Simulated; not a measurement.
# V8Cl16, LDA: a self-consistent calculation at fixed positions

Program: an electronic-structure code (development build), plane waves with its own PAW datasets. The cell is a crystal's, with a point defect. It was generated, and needn't be a real material.

## Input

Lengths are in Å, energies in eV and positions fractional. Keys for the starting density, mixing and convergence are left out.

```yaml
crystal:
  lattice:
    - [3.487236, 6.265462, -0.107708]
    - [-3.53045, 6.290412, -0.091363]
    - [-0.02647, -0.186128, 11.877505]
  atoms:
    - { symbol: V, position: [0.019605, 0.966793, 0.002926] }
    - { symbol: Cl, position: [0.976231, 0.020159, 0.500661] }
    - { symbol: V, position: [0.969114, 0.504713, 0.006936] }
    - { symbol: V, position: [0.993014, 0.501502, 0.508922] }
    - { symbol: V, position: [0.477112, 0.021542, 0.992305] }
    - { symbol: V, position: [0.467337, 0.035825, 0.499576] }
    - { symbol: V, position: [0.513747, 0.469525, 0.001559] }
    - { symbol: V, position: [0.498539, 0.504047, 0.513395] }
    - { symbol: Cl, position: [0.163307, 0.168279, 0.131381] }
    - { symbol: Cl, position: [0.191425, 0.159883, 0.623262] }
    - { symbol: Cl, position: [0.195548, 0.674768, 0.117202] }
    - { symbol: Cl, position: [0.142567, 0.68844, 0.632816] }
    - { symbol: Cl, position: [0.713655, 0.136269, 0.12912] }
    - { symbol: Cl, position: [0.700966, 0.137792, 0.614498] }
    - { symbol: Cl, position: [0.672903, 0.662542, 0.129926] }
    - { symbol: Cl, position: [0.661263, 0.659163, 0.620968] }
    - { symbol: Cl, position: [0.361699, 0.310875, 0.358164] }
    - { symbol: Cl, position: [0.336347, 0.362326, 0.874025] }
    - { symbol: Cl, position: [0.322973, 0.834015, 0.377703] }
    - { symbol: V, position: [0.35315, 0.843026, 0.873639] }
    - { symbol: Cl, position: [0.836098, 0.313914, 0.366886] }
    - { symbol: Cl, position: [0.834872, 0.360905, 0.864033] }
    - { symbol: Cl, position: [0.823252, 0.83741, 0.377367] }
    - { symbol: Cl, position: [0.817919, 0.818864, 0.87705] }
kpoints:
  mp_grid: { grid: [3, 3, 2], shift: [0.5, 0.0, 0.0] }
magnetization:
  spin_polarized: false
scf:
  occupations: { method: fermi_dirac, width: 0.0815 }
  lower_state_search: "off"
hamiltonian:
  pseudopotentials: { kind: paw }
  xc: lda
basis:
  ecutwfc: 420
```

## Result

- Free energy: -39595.4367 eV per cell, -1649.8099 eV per atom (its zero depends on the PAW datasets)
- Energy extrapolated to zero smearing: -39595.0688 eV per cell
- Valence electrons: 216
- k-points at the start of the run: 10
- Spin: not polarised

Electrons near each atom are the smooth valence density's integral over a sphere (radii in Å: V 1.40, Cl 1.28). The spheres may overlap, only waves up to 11 Å⁻¹ are summed, and the values aren't ionic charges.

| Atom | Electrons |
|---|---|
| V 1 | 12.03 |
| Cl 2 | 6.33 |
| V 3 | 11.95 |
| V 4 | 11.75 |
| V 5 | 12.00 |
| V 6 | 11.98 |
| V 7 | 12.00 |
| V 8 | 11.81 |
| Cl 9 | 6.15 |
| Cl 10 | 6.24 |
| Cl 11 | 6.24 |
| Cl 12 | 6.14 |
| Cl 13 | 6.19 |
| Cl 14 | 6.21 |
| Cl 15 | 6.17 |
| Cl 16 | 6.23 |
| Cl 17 | 6.13 |
| Cl 18 | 6.19 |
| Cl 19 | 6.11 |
| V 20 | 11.95 |
| Cl 21 | 6.13 |
| Cl 22 | 6.16 |
| Cl 23 | 6.14 |
| Cl 24 | 6.18 |

Long-wave Fourier components of the smooth valence density, as the integral over the cell of the density times exp(-iG·r), in electrons:

| h k l | d, Å | Re | Im |
|---|---|---|---|
| 0 0 1 | 11.873 | 9.75 | 4.78 |
| 1 1 0 | 6.276 | -3.00 | -6.93 |
| 0 1 0 | 6.144 | -0.63 | 2.87 |
| 1 0 0 | 6.107 | -8.83 | -3.25 |
| 0 0 2 | 5.936 | 82.1 | 1.99 |
| 1 1 -1 | 5.622 | 2.24 | -3.13 |
| 0 1 -1 | 5.482 | 10.2 | 7.21 |
| 1 1 1 | 5.477 | 10.0 | -5.50 |
| 1 0 -1 | 5.474 | -1.25 | 0.45 |
| 0 1 1 | 5.431 | -1.20 | 5.70 |
| 1 0 1 | 5.388 | 6.03 | -6.36 |
| 1 1 -2 | 4.382 | -9.07 | 2.26 |
| 1 0 -2 | 4.299 | -9.52 | 7.25 |
| 0 1 -2 | 4.293 | -0.45 | -6.15 |

This state isn't known to be the ground state.
